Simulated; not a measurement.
# Pb2Au2Ho2In2LiRu, r2SCAN: a self-consistent calculation at fixed positions

Program: an electronic-structure code (development build), plane waves with its own PAW datasets. The cell is a stack of two films. It was generated, and needn't be a real material.

## Input

Lengths are in Å, energies in eV and positions fractional. Keys for the starting density, mixing and convergence are left out.

```yaml
crystal:
  lattice:
    - [4.595161, -0.034976, 0.008829]
    - [2.32787, -3.971955, 0.001853]
    - [0.023102, 0.007741, 12.200785]
  atoms:
    - { symbol: Pb, position: [0.829364, 0.131932, 0.076928] }
    - { symbol: Pb, position: [0.184515, 0.496197, 0.405945] }
    - { symbol: Au, position: [0.159206, 0.50341, 0.16211] }
    - { symbol: Au, position: [0.560174, 0.795124, 0.482928] }
    - { symbol: Ho, position: [0.493368, 0.835354, 0.248123] }
    - { symbol: Ho, position: [0.871819, 0.186602, 0.59102] }
    - { symbol: In, position: [0.016301, 0.351607, 0.866138] }
    - { symbol: In, position: [0.332339, 0.68, 0.709939] }
    - { symbol: Li, position: [0.646276, 0.051649, 0.780772] }
    - { symbol: Ru, position: [0.318331, 0.714368, 0.941367] }
kpoints:
  mp_grid: { grid: [5, 5, 2], shift: [0.0, 0.0, 0.5] }
magnetization:
  spin_polarized: false
scf:
  occupations: { method: fermi_dirac }
  lower_state_search: standard
hamiltonian:
  pseudopotentials: { kind: paw }
  xc: r2scan
basis:
  ecutwfc: 500
```

## Result

- Free energy: -90145.1518 eV per cell, -9014.5152 eV per atom (its zero depends on the PAW datasets)
- Energy extrapolated to zero smearing: -90144.7166 eV per cell
- Valence electrons: 153
- k-points at the start of the run: 25
- Spin: not polarised

Electrons near each atom are the smooth valence density's integral over a sphere (radii in Å: Pb 1.40, Au 1.40, Ho 1.40, In 1.40, Li 1.40, Ru 1.40). The spheres may overlap, only waves up to 11 Å⁻¹ are summed, and the values aren't ionic charges.

| Atom | Electrons |
|---|---|
| Pb 1 | 12.21 |
| Pb 2 | 12.21 |
| Au 3 | 18.06 |
| Au 4 | 18.08 |
| Ho 5 | 18.99 |
| Ho 6 | 19.09 |
| In 7 | 11.53 |
| In 8 | 11.73 |
| Li 9 | 2.85 |
| Ru 10 | 15.04 |

Long-wave Fourier components of the smooth valence density, as its integral over the cell times exp(-iG·r), in electrons:

| h k l | d, Å | Re | Im |
|---|---|---|---|
| 0 0 1 | 12.201 | -4.51 | -10.8 |
| 0 0 2 | 6.100 | 6.28 | -11.3 |
| 0 0 3 | 4.067 | -20.2 | 14.6 |
| 1 1 0 | 3.999 | 10.3 | -15.8 |
| 0 1 0 | 3.954 | -9.21 | 17.7 |
| 1 0 0 | 3.947 | -3.70 | -14.5 |
| 1 1 1 | 3.804 | 16.2 | 38.7 |
| 1 1 -1 | 3.797 | -0.82 | -17.4 |
| 0 1 -1 | 3.763 | -21.0 | -5.55 |
| 0 1 1 | 3.760 | 5.93 | -0.91 |
| 1 0 1 | 3.760 | 4.16 | -3.07 |
| 1 0 -1 | 3.751 | 17.3 | -26.1 |
| 1 1 2 | 3.349 | 20.7 | -22.9 |
| 1 1 -2 | 3.341 | 4.72 | 18.3 |

This state isn't known to be the ground state.
